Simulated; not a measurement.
# BPd3Sm, r2SCAN: a self-consistent calculation at fixed positions

Program: an electronic-structure code (development build), plane waves with its own PAW datasets. The cell is a known structure type with other elements put in, at an estimated volume. It was generated, and needn't be a real material.

## Input

Lengths are in Å, energies in eV and positions fractional. Keys for the starting density, mixing and convergence are left out.

```yaml
crystal:
  lattice:
    - [4.19518338, 0.0, 0.0]
    - [0.0, 4.19518338, 0.0]
    - [0.0, 0.0, 4.19518338]
  atoms:
    - { symbol: B, position: [0.5, 0.5, 0.5] }
    - { symbol: Pd, position: [0.0, 0.5, 0.5] }
    - { symbol: Pd, position: [0.5, 0.0, 0.5] }
    - { symbol: Pd, position: [0.5, 0.5, 0.0] }
    - { symbol: Sm, position: [0.0, 0.0, 0.0] }
kpoints:
  mp_grid: { grid: [4, 4, 4], shift: [0.0, 0.0, 0.0] }
magnetization:
  spin_polarized: false
scf:
  occupations: { method: fermi_dirac, width: 0.0791 }
  lower_state_search: standard
hamiltonian:
  pseudopotentials: { kind: paw }
  xc: r2scan
basis:
  ecutwfc: 500
```

## Result

- Free energy: -29369.4252 eV per cell, -5873.8850 eV per atom (its zero depends on the PAW datasets)
- Energy extrapolated to zero smearing: -29369.3488 eV per cell
- Valence electrons: 73
- k-points at the start of the run: 36 (the crystal's symmetry wasn't imposed)
- Spin: not polarised

Electrons near each atom are the smooth valence density's integral over a sphere (radii in Å: B 1.15, Pd 1.40, Sm 1.40). The spheres may overlap, only waves up to 11 Å⁻¹ are summed, and the values aren't ionic charges.

| Atom | Electrons |
|---|---|
| B 1 | 3.32 |
| Pd 2 | 17.65 |
| Pd 3 | 17.65 |
| Pd 4 | 17.65 |
| Sm 5 | 13.83 |

Long-wave Fourier components of the smooth valence density, as its integral over the cell times exp(-iG·r), in electrons:

| h k l | d, Å | Re | Im |
|---|---|---|---|
| 0 0 1 | 4.195 | -4.99 | 0.00 |
| 0 1 0 | 4.195 | -4.99 | 0.00 |
| 1 0 0 | 4.195 | -4.99 | 0.00 |
| 0 1 1 | 2.966 | -1.68 | 0.00 |
| 0 1 -1 | 2.966 | -1.68 | 0.00 |
| 1 0 1 | 2.966 | -1.68 | 0.00 |
| 1 0 -1 | 2.966 | -1.68 | 0.00 |
| 1 1 0 | 2.966 | -1.68 | 0.00 |
| 1 -1 0 | 2.966 | -1.68 | 0.00 |
| 1 1 1 | 2.422 | 34.4 | 0.00 |
| 1 1 -1 | 2.422 | 34.4 | 0.00 |
| 1 -1 1 | 2.422 | 34.4 | 0.00 |
| 1 -1 -1 | 2.422 | 34.4 | 0.00 |
| 0 0 2 | 2.098 | 29.8 | 0.00 |

This state isn't known to be the ground state.
